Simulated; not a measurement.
# Ba3Cr2O6, LDA with spin-orbit coupling: a self-consistent calculation at fixed positions

Program: an electronic-structure code (development build), plane waves with its own PAW datasets. The cell is a known structure type with other elements put in, then strained and with its atoms displaced. It was generated, and needn't be a real material.

## Input

Lengths are in Å, energies in eV and positions fractional. Keys for the starting density, mixing and convergence are left out.

```yaml
crystal:
  lattice:
    - [-0.005614, 3.941371, -0.000155]
    - [3.970092, -0.005614, 0.008311]
    - [1.960743, 1.96828, -10.044836]
  atoms:
    - { symbol: Ba, position: [0.494916, 0.529126, 0.008971] }
    - { symbol: Cr, position: [0.10552, 0.093988, 0.806733] }
    - { symbol: Cr, position: [0.904704, 0.898451, 0.195245] }
    - { symbol: O, position: [0.189445, 0.19685, 0.60815] }
    - { symbol: O, position: [0.818778, 0.781318, 0.391612] }
    - { symbol: Ba, position: [0.703384, 0.649171, 0.635883] }
    - { symbol: Ba, position: [0.338025, 0.323145, 0.369764] }
    - { symbol: O, position: [0.087986, 0.53814, 0.838597] }
    - { symbol: O, position: [0.611595, 0.096228, 0.821277] }
    - { symbol: O, position: [0.936192, 0.38699, 0.181729] }
    - { symbol: O, position: [0.401249, 0.910397, 0.165709] }
kpoints:
  mp_grid: { grid: [5, 5, 2], shift: [0.0, 0.0, 0.0] }
magnetization:
  noncollinear: true
  spin_orbit: true
scf:
  occupations: { method: fermi_dirac, width: 0.036 }
hamiltonian:
  pseudopotentials: { kind: paw_fr }
  xc: lda
basis:
  ecutwfc: 420
```

## Result

- Free energy: -27339.5799 eV per cell, -2485.4164 eV per atom (its zero depends on the PAW datasets)
- Energy extrapolated to zero smearing: -27339.5569 eV per cell
- Valence electrons: 94
- k-points at the start of the run: 26
- Spin: spinor wavefunctions, with every site's spin moment under 0.01 μB

Electrons near each atom are the smooth valence density's integral over a sphere (radii in Å: Ba 1.40, Cr 1.40, O 0.95). The spheres may overlap, only waves up to 11 Å⁻¹ are summed, and the values aren't ionic charges.

| Atom | Electrons |
|---|---|
| Ba 1 | 7.57 |
| Cr 2 | 14.06 |
| Cr 3 | 14.02 |
| O 4 | 5.62 |
| O 5 | 5.61 |
| Ba 6 | 7.49 |
| Ba 7 | 7.50 |
| O 8 | 5.65 |
| O 9 | 5.65 |
| O 10 | 5.66 |
| O 11 | 5.67 |

Long-wave Fourier components of the smooth valence density, as its integral over the cell times exp(-iG·r), in electrons:

| h k l | d, Å | Re | Im |
|---|---|---|---|
| 0 0 1 | 10.049 | 8.03 | -0.48 |
| 0 0 2 | 5.024 | -22.6 | -0.19 |
| 0 1 0 | 3.898 | 9.42 | -1.23 |
| 0 1 1 | 3.892 | 14.4 | 0.38 |
| 1 0 1 | 3.868 | 10.3 | -1.21 |
| 1 0 0 | 3.868 | 13.0 | -0.61 |
| 0 1 -1 | 3.422 | -10.1 | 0.77 |
| 0 1 2 | 3.409 | -9.15 | 1.13 |
| 1 0 2 | 3.397 | -10.6 | -0.41 |
| 1 0 -1 | 3.397 | -8.56 | -1.04 |
| 0 0 3 | 3.350 | -20.7 | -0.08 |
| 0 1 -2 | 2.831 | -18.0 | 3.06 |
| 0 1 3 | 2.819 | -17.4 | 0.97 |
| 1 0 3 | 2.814 | -17.7 | 4.77 |

This state isn't known to be the ground state.
